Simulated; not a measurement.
# LuPt2, PBE: a self-consistent calculation at fixed positions

Program: an electronic-structure code (development build), plane waves with its own PAW datasets. The cell is a known structure type with other elements put in, then strained and with its atoms displaced. It was generated, and needn't be a real material.

## Input

Lengths are in Å, energies in eV and positions fractional. Keys for the starting density, mixing and convergence are left out.

```yaml
crystal:
  lattice:
    - [0.055098, 4.051701, -0.009935]
    - [4.098867, 0.055098, -0.067978]
    - [2.15698, 2.065091, -4.940397]
  atoms:
    - { symbol: Lu, position: [0.981603, 0.97963, 0.004929] }
    - { symbol: Pt, position: [0.759814, 0.236253, 0.501031] }
    - { symbol: Pt, position: [0.223874, 0.751372, 0.498132] }
kpoints:
  mp_grid: { grid: [5, 5, 4], shift: [0.5, 0.5, 0.0] }
magnetization:
  spin_polarized: false
scf:
  occupations: { method: gaussian, width: 0.1575 }
  lower_state_search: "off"
hamiltonian:
  pseudopotentials: { kind: paw }
  xc: pbe
basis:
  ecutwfc: 420
```

## Result

- Free energy: -39779.6332 eV per cell, -13259.8777 eV per atom (its zero depends on the PAW datasets)
- Energy extrapolated to zero smearing: -39779.6244 eV per cell
- Valence electrons: 61
- k-points at the start of the run: 51
- Spin: not polarised

Electrons near each atom are the smooth valence density's integral over a sphere (radii in Å: Lu 1.40, Pt 1.40). The spheres may overlap, only waves up to 11 Å⁻¹ are summed, and the values aren't ionic charges.

| Atom | Electrons |
|---|---|
| Lu 1 | 22.59 |
| Pt 2 | 16.77 |
| Pt 3 | 16.77 |

Long-wave Fourier components of the smooth valence density, as its integral over the cell times exp(-iG·r), in electrons:

| h k l | d, Å | Re | Im |
|---|---|---|---|
| 0 0 1 | 4.899 | -8.61 | -0.74 |
| 0 1 1 | 3.824 | 18.2 | 1.82 |
| 1 0 1 | 3.749 | 15.9 | 1.44 |
| 1 0 0 | 3.738 | 21.8 | 2.35 |
| 0 1 0 | 3.736 | 20.1 | 2.48 |
| 1 1 1 | 2.920 | -4.38 | 1.64 |
| 1 -1 0 | 2.842 | -3.58 | -0.46 |
| 0 1 2 | 2.596 | 16.1 | 1.05 |
| 1 0 2 | 2.548 | 17.7 | 0.96 |
| 1 1 2 | 2.538 | 33.1 | 4.51 |
| 1 0 -1 | 2.537 | 13.3 | 2.15 |
| 0 1 -1 | 2.514 | 14.0 | 2.37 |
| 1 -1 -1 | 2.480 | 32.5 | 0.44 |
| 1 1 0 | 2.479 | 32.2 | 5.23 |

This state isn't known to be the ground state.
